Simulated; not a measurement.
# NaScO4, r2SCAN: a self-consistent calculation at fixed positions

Program: an electronic-structure code (development build), plane waves with its own PAW datasets. The cell is a stack of two films. It was generated, and needn't be a real material.

## Input

Lengths are in Å, energies in eV and positions fractional. Keys for the starting density, mixing and convergence are left out.

```yaml
crystal:
  lattice:
    - [2.926348, -0.027807, 0.006264]
    - [-1.490619, 2.911568, -0.041103]
    - [0.03804, -0.233632, 17.892002]
  atoms:
    - { symbol: Na, position: [0.788443, 0.274737, 0.120539] }
    - { symbol: Sc, position: [0.118838, 0.877971, 0.279833] }
    - { symbol: O, position: [0.478908, 0.5484, 0.227948] }
    - { symbol: O, position: [0.14092, 0.943989, 0.038086] }
    - { symbol: O, position: [0.523886, 0.603593, 0.815893] }
    - { symbol: O, position: [0.810289, 0.237333, 0.502908] }
kpoints:
  mp_grid: { grid: [7, 6, 1], shift: [0.0, 0.0, 0.5] }
magnetization:
  spin_polarized: false
scf:
  occupations: { method: cold, width: 0.0688 }
  lower_state_search: "off"
hamiltonian:
  pseudopotentials: { kind: paw }
  xc: r2scan
basis:
  ecutwfc: 500
```

## Result

- Free energy: -5887.1954 eV per cell, -981.1992 eV per atom (its zero depends on the PAW datasets)
- Energy extrapolated to zero smearing: -5887.1906 eV per cell
- Valence electrons: 44
- k-points at the start of the run: 22
- Spin: not polarised

Electrons near each atom are the smooth valence density's integral over a sphere (radii in Å: Na 1.40, Sc 1.40, O 0.95). The spheres may overlap, only waves up to 11 Å⁻¹ are summed, and the values aren't ionic charges.

| Atom | Electrons |
|---|---|
| Na 1 | 8.45 |
| Sc 2 | 10.03 |
| O 3 | 5.78 |
| O 4 | 5.24 |
| O 5 | 4.97 |
| O 6 | 5.03 |

Long-wave Fourier components of the smooth valence density, as its integral over the cell times exp(-iG·r), in electrons:

| h k l | d, Å | Re | Im |
|---|---|---|---|
| 0 0 1 | 17.887 | 7.51 | -18.3 |
| 0 0 2 | 8.944 | -7.23 | -5.11 |
| 0 0 3 | 5.962 | -9.04 | 1.62 |
| 0 0 4 | 4.472 | 10.8 | -13.2 |
| 0 0 5 | 3.578 | -7.26 | -10.3 |
| 0 0 6 | 2.981 | 0.77 | 6.93 |
| 0 1 0 | 2.897 | 0.18 | -1.18 |
| 0 1 -1 | 2.871 | 1.02 | 4.44 |
| 0 1 1 | 2.848 | -0.78 | -2.06 |
| 0 1 -2 | 2.777 | 14.5 | -9.21 |
| 0 1 2 | 2.735 | -2.85 | -10.0 |
| 0 1 -3 | 2.632 | 17.0 | 9.07 |
| 1 -1 0 | 2.632 | -1.07 | -3.53 |
| 1 -1 1 | 2.610 | -3.97 | 0.04 |

This state isn't known to be the ground state.
